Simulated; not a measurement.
# Sn3Si2, PBE with spin-orbit coupling: a self-consistent calculation at fixed positions

Program: an electronic-structure code (development build), plane waves with its own PAW datasets. The cell is a known structure type with other elements put in, at an estimated volume. It was generated, and needn't be a real material.

## Input

Lengths are in Å, energies in eV and positions fractional. Keys for the starting density, mixing and convergence are left out.

```yaml
crystal:
  lattice:
    - [1.931586, 3.345602, 0.0]
    - [-1.931586, 3.345602, 0.0]
    - [-1.931586, 1.115198, 9.351098]
  atoms:
    - { symbol: Sn, position: [0.401, 0.198, 0.203] }
    - { symbol: Sn, position: [0.599, 0.802, 0.797] }
    - { symbol: Si, position: [0.222, 0.556, 0.666] }
    - { symbol: Si, position: [0.778, 0.444, 0.334] }
    - { symbol: Sn, position: [0.0, 0.0, 0.0] }
kpoints:
  mp_grid: { grid: [5, 6, 2], shift: [0.5, 0.0, 0.5] }
magnetization:
  noncollinear: true
  spin_orbit: true
scf:
  occupations: { method: fermi_dirac }
hamiltonian:
  pseudopotentials: { kind: paw_fr }
  xc: pbe
basis:
  ecutwfc: 420
```

## Result

- Free energy: -19347.3750 eV per cell, -3869.4750 eV per atom (its zero depends on the PAW datasets)
- Energy extrapolated to zero smearing: -19347.3370 eV per cell
- Valence electrons: 50
- k-points at the start of the run: 30
- Spin: spinor wavefunctions, with every site's spin moment under 0.01 μB

Electrons near each atom are the smooth valence density's integral over a sphere (radii in Å: Sn 1.40, Si 1.40). The spheres may overlap, only waves up to 11 Å⁻¹ are summed, and the values aren't ionic charges.

| Atom | Electrons |
|---|---|
| Sn 1 | 12.55 |
| Sn 2 | 12.55 |
| Si 3 | 3.19 |
| Si 4 | 3.19 |
| Sn 5 | 12.30 |

Long-wave Fourier components of the smooth valence density, as its integral over the cell times exp(-iG·r), in electrons:

| h k l | d, Å | Re | Im |
|---|---|---|---|
| 0 0 1 | 9.351 | 17.1 | 0.00 |
| 0 0 2 | 4.676 | -9.57 | 0.00 |
| 0 1 1 | 3.322 | -5.16 | 0.00 |
| 1 0 0 | 3.322 | -5.12 | 0.00 |
| 1 1 0 | 3.322 | -5.14 | 0.00 |
| 0 1 0 | 3.254 | 11.8 | 0.00 |
| 1 0 -1 | 3.254 | 11.8 | 0.00 |
| 1 1 1 | 3.254 | 11.8 | 0.00 |
| 0 0 3 | 3.117 | -2.39 | 0.00 |
| 0 1 2 | 3.020 | -3.22 | 0.00 |
| 1 0 1 | 3.020 | -3.19 | 0.00 |
| 1 1 -1 | 3.020 | -3.19 | 0.00 |
| 1 1 2 | 2.873 | 24.9 | 0.00 |
| 0 1 -1 | 2.873 | 24.9 | 0.00 |

This state isn't known to be the ground state.
